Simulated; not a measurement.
# Au4Be4, r2SCAN: a self-consistent calculation at fixed positions

Program: an electronic-structure code (development build), plane waves with its own PAW datasets. The cell is a crystal's, with a point defect. It was generated, and needn't be a real material.

## Input

Lengths are in Å, energies in eV and positions fractional. Keys for the starting density, mixing and convergence are left out.

```yaml
crystal:
  lattice:
    - [4.569741, 0.209902, 0.148062]
    - [0.209902, 4.715775, -0.094798]
    - [0.148062, -0.094798, 4.574223]
  atoms:
    - { symbol: Au, position: [0.184726, 0.137769, 0.12219] }
    - { symbol: Be, position: [0.337775, 0.847096, 0.660203] }
    - { symbol: Au, position: [0.649941, 0.32321, 0.854702] }
    - { symbol: Au, position: [0.826208, 0.660063, 0.352027] }
    - { symbol: Au, position: [0.819065, 0.857817, 0.824027] }
    - { symbol: Be, position: [0.644429, 0.164849, 0.34827] }
    - { symbol: Be, position: [0.316542, 0.682235, 0.147071] }
    - { symbol: Be, position: [0.134054, 0.35059, 0.633128] }
kpoints:
  mp_grid: { grid: [4, 4, 4], shift: [0.0, 0.0, 0.0] }
magnetization:
  spin_polarized: false
scf:
  occupations: { method: fermi_dirac }
  lower_state_search: "off"
hamiltonian:
  pseudopotentials: { kind: paw }
  xc: r2scan
basis:
  ecutwfc: 500
```

## Result

- Free energy: -53023.8730 eV per cell, -6627.9841 eV per atom (its zero depends on the PAW datasets)
- Energy extrapolated to zero smearing: -53023.8431 eV per cell
- Valence electrons: 84
- k-points at the start of the run: 36
- Spin: not polarised

Electrons near each atom are the smooth valence density's integral over a sphere (radii in Å: Au 1.40, Be 1.31). The spheres may overlap, only waves up to 11 Å⁻¹ are summed, and the values aren't ionic charges.

| Atom | Electrons |
|---|---|
| Au 1 | 18.24 |
| Be 2 | 1.96 |
| Au 3 | 18.47 |
| Au 4 | 18.35 |
| Au 5 | 18.67 |
| Be 6 | 2.07 |
| Be 7 | 2.16 |
| Be 8 | 1.98 |

Long-wave Fourier components of the smooth valence density, as its integral over the cell times exp(-iG·r), in electrons:

| h k l | d, Å | Re | Im |
|---|---|---|---|
| 0 1 0 | 4.698 | 4.65 | -0.42 |
| 0 0 1 | 4.564 | 16.6 | 2.83 |
| 1 0 0 | 4.548 | 9.48 | 23.6 |
| 1 1 0 | 3.430 | -11.1 | 0.97 |
| 0 1 -1 | 3.350 | 7.85 | -17.5 |
| 1 0 1 | 3.336 | -18.9 | -12.5 |
| 0 1 1 | 3.202 | 11.5 | -12.4 |
| 1 -1 0 | 3.127 | 22.3 | -20.9 |
| 1 0 -1 | 3.118 | 14.0 | 4.82 |
| 1 1 1 | 2.765 | -9.22 | 14.5 |
| 1 1 -1 | 2.719 | 24.3 | -16.2 |
| 1 -1 1 | 2.677 | 1.41 | -7.04 |
| 1 -1 -1 | 2.492 | 9.35 | 4.02 |
| 0 2 0 | 2.349 | -12.9 | -0.92 |

This state isn't known to be the ground state.
